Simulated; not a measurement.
# Cr2N2S4Nd2, a composed functional: a self-consistent calculation at fixed positions

Program: an electronic-structure code (development build), plane waves with its own PAW datasets. The cell is a known structure type with other elements put in, then strained and with its atoms displaced. It was generated, and needn't be a real material.

## Input

Lengths are in Å, energies in eV and positions fractional. Keys for the starting density, mixing and convergence are left out.

```yaml
crystal:
  lattice:
    - [0.054899, 0.099547, 3.657305]
    - [0.011862, -7.650168, -0.213599]
    - [5.897452, 0.061671, 1.914143]
  atoms:
    - { symbol: Cr, position: [0.504787, 0.507223, 0.976268] }
    - { symbol: Cr, position: [0.055468, 0.994913, 0.998326] }
    - { symbol: "N", position: [0.790865, 0.954518, 0.360085] }
    - { symbol: "N", position: [0.183669, 0.05585, 0.658155] }
    - { symbol: S, position: [0.543542, 0.796078, 0.923262] }
    - { symbol: S, position: [0.424228, 0.207961, 0.091019] }
    - { symbol: Nd, position: [0.295053, 0.785639, 0.455122] }
    - { symbol: Nd, position: [0.784356, 0.207691, 0.518646] }
    - { symbol: S, position: [0.831867, 0.559821, 0.277175] }
    - { symbol: S, position: [0.162814, 0.475278, 0.732608] }
kpoints:
  mp_grid: { grid: [5, 3, 3], shift: [0.0, 0.0, 0.0] }
magnetization:
  spin_polarized: false
scf:
  occupations: { method: fermi_dirac }
  lower_state_search: "off"
hamiltonian:
  pseudopotentials: { kind: paw }
  xc: { exchange: slater, correlation: lyp }
basis:
  ecutwfc: 420
```

## Result

- Free energy: -24893.5753 eV per cell, -2489.3575 eV per atom (its zero depends on the PAW datasets)
- Energy extrapolated to zero smearing: -24892.9958 eV per cell
- Valence electrons: 90
- k-points at the start of the run: 23
- Spin: not polarised

Electrons near each atom are the smooth valence density's integral over a sphere (radii in Å: Cr 1.40, N 1.02, S 1.32, Nd 1.40). The spheres may overlap, only waves up to 11 Å⁻¹ are summed, and the values aren't ionic charges.

| Atom | Electrons |
|---|---|
| Cr 1 | 13.62 |
| Cr 2 | 13.55 |
| N 3 | 4.84 |
| N 4 | 4.72 |
| S 5 | 5.39 |
| S 6 | 5.34 |
| Nd 7 | 11.77 |
| Nd 8 | 11.72 |
| S 9 | 5.33 |
| S 10 | 5.38 |

Long-wave Fourier components of the smooth valence density, as its integral over the cell times exp(-iG·r), in electrons:

| h k l | d, Å | Re | Im |
|---|---|---|---|
| 0 1 0 | 7.641 | 7.65 | 1.92 |
| 0 0 1 | 5.868 | 4.47 | 0.13 |
| 0 1 1 | 4.656 | -2.29 | -0.92 |
| 0 1 -1 | 4.652 | -10.3 | 3.08 |
| 0 2 0 | 3.821 | 12.8 | -2.58 |
| 1 0 1 | 3.517 | -0.03 | -4.57 |
| 1 0 0 | 3.458 | -1.30 | -3.41 |
| 1 -1 1 | 3.261 | 25.9 | -5.03 |
| 1 -1 0 | 3.214 | 8.90 | 0.61 |
| 0 2 1 | 3.203 | 23.5 | 4.33 |
| 0 2 -1 | 3.201 | 22.5 | -2.66 |
| 1 1 1 | 3.132 | 6.78 | 0.14 |
| 1 1 0 | 3.090 | 24.0 | -6.60 |
| 0 0 2 | 2.934 | 25.2 | 5.23 |

This state isn't known to be the ground state.
